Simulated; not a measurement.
# Be16Fe8, a composed functional: a self-consistent calculation at fixed positions

Program: an electronic-structure code (development build), plane waves with its own PAW datasets. The cell is a slab in vacuum. It was generated, and needn't be a real material.

## Input

Lengths are in Å, energies in eV and positions fractional. Keys for the starting density, mixing and convergence are left out.

```yaml
crystal:
  lattice:
    - [4.167588, 0.0, 0.0]
    - [0.002533, -6.821757, 0.0]
    - [0.0, 0.0, 23.67918137]
  atoms:
    - { symbol: Be, position: [0.378647, 0.243812, 0.40934083] }
    - { symbol: Be, position: [0.886152, 0.249176, 0.56207828] }
    - { symbol: Be, position: [0.621034, 0.743197, 0.43382487] }
    - { symbol: Be, position: [0.138889, 0.748289, 0.58626768] }
    - { symbol: Be, position: [0.634226, 0.240403, 0.48623241] }
    - { symbol: Be, position: [0.130027, 0.249308, 0.63907971] }
    - { symbol: Be, position: [0.872606, 0.748126, 0.36180166] }
    - { symbol: Be, position: [0.38967, 0.747191, 0.51171022] }
    - { symbol: Be, position: [0.128274, 0.245569, 0.48606806] }
    - { symbol: Be, position: [0.621052, 0.250997, 0.64103489] }
    - { symbol: Be, position: [0.129534, 0.749942, 0.43246408] }
    - { symbol: Be, position: [0.629864, 0.747138, 0.58807299] }
    - { symbol: Be, position: [0.389497, 0.992232, 0.45965012] }
    - { symbol: Be, position: [0.88171, 0.997747, 0.61459141] }
    - { symbol: Be, position: [0.382477, 0.49195, 0.45870063] }
    - { symbol: Be, position: [0.87693, 0.5049, 0.61506402] }
    - { symbol: Fe, position: [0.874387, 0.060871, 0.40893889] }
    - { symbol: Fe, position: [0.372396, 0.055782, 0.56301499] }
    - { symbol: Fe, position: [0.379629, 0.55925, 0.35997336] }
    - { symbol: Fe, position: [0.885183, 0.563803, 0.51085355] }
    - { symbol: Fe, position: [0.889581, 0.44134, 0.40924631] }
    - { symbol: Fe, position: [0.377278, 0.434716, 0.56125822] }
    - { symbol: Fe, position: [0.359387, 0.941048, 0.35896511] }
    - { symbol: Fe, position: [0.882417, 0.935611, 0.51160293] }
kpoints:
  mp_grid: { grid: [4, 3, 1], shift: [0.0, 0.0, 0.0] }
magnetization:
  spin_polarized: false
scf:
  occupations: { method: fermi_dirac }
  lower_state_search: "off"
hamiltonian:
  pseudopotentials: { kind: paw }
  xc:
    exchange: { pbe: { weight: 1.0, kappa: 1.128, mu: 0.2706 } }
    correlation: pbe
efield:
  axis: 3
  dipole_correction: true
  amplitude: 0.289
basis:
  ecutwfc: 420
```

## Result

- Free energy: -37529.8433 eV per cell, -1563.7435 eV per atom (its zero depends on the PAW datasets)
- Energy extrapolated to zero smearing: -37529.3772 eV per cell
- Valence electrons: 160
- k-points at the start of the run: 7
- Spin: not polarised

Electrons near each atom are the smooth valence density's integral over a sphere (radii in Å: Be 1.31, Fe 1.40). The spheres may overlap, only waves up to 11 Å⁻¹ are summed, and the values aren't ionic charges.

| Atom | Electrons |
|---|---|
| Be 1 | 2.37 |
| Be 2 | 2.57 |
| Be 3 | 2.69 |
| Be 4 | 2.38 |
| Be 5 | 2.62 |
| Be 6 | 2.13 |
| Be 7 | 2.15 |
| Be 8 | 2.65 |
| Be 9 | 2.63 |
| Be 10 | 2.04 |
| Be 11 | 2.67 |
| Be 12 | 2.36 |
| Be 13 | 2.63 |
| Be 14 | 2.15 |
| Be 15 | 2.61 |
| Be 16 | 2.13 |
| Fe 17 | 15.84 |
| Fe 18 | 15.93 |
| Fe 19 | 15.57 |
| Fe 20 | 15.99 |
| Fe 21 | 15.86 |
| Fe 22 | 15.92 |
| Fe 23 | 15.54 |
| Fe 24 | 16.02 |

Long-wave Fourier components of the smooth valence density, as its integral over the cell times exp(-iG·r), in electrons:

| h k l | d, Å | Re | Im |
|---|---|---|---|
| 0 0 1 | 23.679 | -135 | -24.4 |
| 0 0 2 | 11.840 | 74.5 | 29.2 |
| 0 0 3 | 7.893 | -12.8 | -9.28 |
| 0 1 0 | 6.822 | 0.29 | 0.65 |
| 0 1 1 | 6.555 | 8.11 | 0.85 |
| 0 1 -1 | 6.555 | -8.40 | 0.33 |
| 0 0 4 | 5.920 | -21.9 | -23.1 |
| 0 1 2 | 5.911 | -9.59 | -2.97 |
| 0 1 -2 | 5.911 | 9.24 | -1.78 |
| 0 1 3 | 5.161 | 3.18 | 1.60 |
| 0 1 -3 | 5.161 | -2.36 | -0.19 |
| 0 0 5 | 4.736 | 23.8 | 48.0 |
| 0 1 4 | 4.471 | 5.22 | 5.64 |
| 0 1 -4 | 4.471 | -6.09 | 7.47 |

This state isn't known to be the ground state.
